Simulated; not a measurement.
# PbSnS4Sr2, r2SCAN: a self-consistent calculation at fixed positions

Program: an electronic-structure code (development build), plane waves with its own PAW datasets. The cell is a known structure type with other elements put in, at an estimated volume. It was generated, and needn't be a real material.

## Input

Lengths are in Å, energies in eV and positions fractional. Keys for the starting density, mixing and convergence are left out.

```yaml
crystal:
  lattice:
    - [-3.54234, 3.54234, 4.214648]
    - [3.54234, -3.54234, 4.214648]
    - [3.54234, 3.54234, -4.214648]
  atoms:
    - { symbol: Pb, position: [0.0, 0.0, 0.0] }
    - { symbol: Sn, position: [0.5, 0.5, 0.0] }
    - { symbol: S, position: [0.4654, 0.4654, 0.606] }
    - { symbol: S, position: [0.5346, 0.1406, 0.0] }
    - { symbol: S, position: [0.8594, 0.8594, 0.394] }
    - { symbol: S, position: [0.1406, 0.5346, 0.0] }
    - { symbol: Sr, position: [0.75, 0.25, 0.5] }
    - { symbol: Sr, position: [0.25, 0.75, 0.5] }
kpoints:
  mp_grid: { grid: [4, 4, 4], shift: [0.5, 0.5, 0.5] }
magnetization:
  spin_polarized: false
scf:
  occupations: { method: cold, width: 0.0301 }
  lower_state_search: "off"
hamiltonian:
  pseudopotentials: { kind: paw }
  xc: r2scan
basis:
  ecutwfc: 500
```

## Result

- Free energy: -28699.9451 eV per cell, -3587.4931 eV per atom (its zero depends on the PAW datasets)
- Energy extrapolated to zero smearing: -28699.9455 eV per cell
- Valence electrons: 72
- k-points at the start of the run: 11
- Spin: not polarised

Electrons near each atom are the smooth valence density's integral over a sphere (radii in Å: Pb 1.40, Sn 1.40, S 1.32, Sr 1.40). The spheres may overlap, only waves up to 11 Å⁻¹ are summed, and the values aren't ionic charges.

| Atom | Electrons |
|---|---|
| Pb 1 | 11.85 |
| Sn 2 | 12.42 |
| S 3 | 5.46 |
| S 4 | 5.46 |
| S 5 | 5.46 |
| S 6 | 5.46 |
| Sr 7 | 8.22 |
| Sr 8 | 8.22 |

Long-wave Fourier components of the smooth valence density, as its integral over the cell times exp(-iG·r), in electrons:

| h k l | d, Å | Re | Im |
|---|---|---|---|
| 0 1 0 | 5.423 | -3.43 | 0.00 |
| 0 1 -1 | 5.423 | -3.43 | 0.00 |
| 1 0 0 | 5.423 | -3.43 | 0.00 |
| 1 0 -1 | 5.423 | -3.43 | 0.00 |
| 0 0 1 | 5.010 | 9.59 | 0.00 |
| 1 -1 0 | 5.010 | 9.59 | 0.00 |
| 1 1 -1 | 4.215 | -0.30 | 0.00 |
| 1 -1 1 | 3.542 | 18.0 | 0.00 |
| 1 -1 -1 | 3.542 | 18.0 | 0.00 |
| 0 2 -1 | 3.225 | 26.2 | -9.69 |
| 1 1 0 | 3.225 | 26.2 | 9.69 |
| 1 1 -2 | 3.225 | 26.2 | 9.69 |
| 2 0 -1 | 3.225 | 26.2 | -9.69 |
| 0 1 1 | 2.966 | 0.77 | -5.33 |

This state isn't known to be the ground state.
